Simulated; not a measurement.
# O6Ba2MoCo, PBE +U: a self-consistent calculation at fixed positions

Program: an electronic-structure code (development build), plane waves with its own PAW datasets. The cell is strained, with displaced atoms. It was generated, and needn't be a real material.

## Input

Lengths are in Å, energies in eV and positions fractional. Keys for the starting density, mixing and convergence are left out.

```yaml
crystal:
  lattice:
    - [-0.144945, 4.176811, 4.050879]
    - [3.932789, -0.04913, 3.955063]
    - [4.028525, 4.176731, -0.144865]
  atoms:
    - { symbol: O, position: [0.755943, 0.26538, 0.262364] }
    - { symbol: O, position: [0.27115, 0.750258, 0.25789] }
    - { symbol: O, position: [0.255355, 0.737374, 0.740391] }
    - { symbol: O, position: [0.729042, 0.257318, 0.755878] }
    - { symbol: O, position: [0.27112, 0.26302, 0.727735] }
    - { symbol: O, position: [0.742204, 0.738922, 0.262867] }
    - { symbol: Ba, position: [0.268116, 0.236582, 0.249991] }
    - { symbol: Ba, position: [0.744365, 0.758852, 0.751385] }
    - { symbol: Mo, position: [0.510255, 0.485623, 0.50007] }
    - { symbol: Co, position: [0.99645, 0.997412, 0.997589] }
kpoints:
  mp_grid: { grid: [4, 4, 4], shift: [0.0, 0.5, 0.0] }
magnetization:
  spin_polarized: false
scf:
  occupations: { method: fermi_dirac }
  lower_state_search: "off"
hamiltonian:
  pseudopotentials: { kind: paw }
  xc: pbe
  hubbard:
    projectors: all-electron-ortho-atomic
    sites: [{ species: Co, l: d, u_eff: 2.22 }]
basis:
  ecutwfc: 420
```

## Result

- Free energy: -25390.6239 eV per cell, -2539.0624 eV per atom (its zero depends on the PAW datasets)
- Energy extrapolated to zero smearing: -25390.5524 eV per cell
- Valence electrons: 87
- k-points at the start of the run: 32
- Spin: not polarised

Electrons near each atom are the smooth valence density's integral over a sphere (radii in Å: O 0.95, Ba 1.40, Mo 1.40, Co 1.39). The spheres may overlap, only waves up to 11 Å⁻¹ are summed, and the values aren't ionic charges.

| Atom | Electrons |
|---|---|
| O 1 | 5.70 |
| O 2 | 5.63 |
| O 3 | 5.65 |
| O 4 | 5.66 |
| O 5 | 5.69 |
| O 6 | 5.66 |
| Ba 7 | 7.39 |
| Ba 8 | 7.38 |
| Mo 9 | 13.49 |
| Co 10 | 16.36 |

Eigenvalues of the Hubbard occupation matrices (for one spin):

- Co 10 3d: 0.37 0.46 0.98 0.98 0.98

Long-wave Fourier components of the smooth valence density, as its integral over the cell times exp(-iG·r), in electrons:

| h k l | d, Å | Re | Im |
|---|---|---|---|
| 1 0 0 | 4.838 | 0.89 | 1.05 |
| 0 0 1 | 4.838 | 2.26 | 0.20 |
| 0 1 0 | 4.683 | 3.18 | -0.57 |
| 1 1 1 | 4.610 | 0.74 | 0.77 |
| 1 0 1 | 4.201 | 23.5 | 0.25 |
| 1 1 0 | 4.070 | 23.4 | 0.85 |
| 0 1 1 | 4.048 | 23.5 | 0.92 |
| 1 0 -1 | 2.959 | 17.7 | 0.62 |
| 0 1 -1 | 2.941 | 17.5 | 0.95 |
| 1 -1 0 | 2.933 | 17.3 | -1.70 |
| 2 1 1 | 2.905 | 17.3 | 0.57 |
| 1 1 2 | 2.897 | 17.4 | 2.42 |
| 1 2 1 | 2.788 | 16.5 | 1.51 |
| 2 0 1 | 2.531 | 8.04 | 1.33 |

This state isn't known to be the ground state.
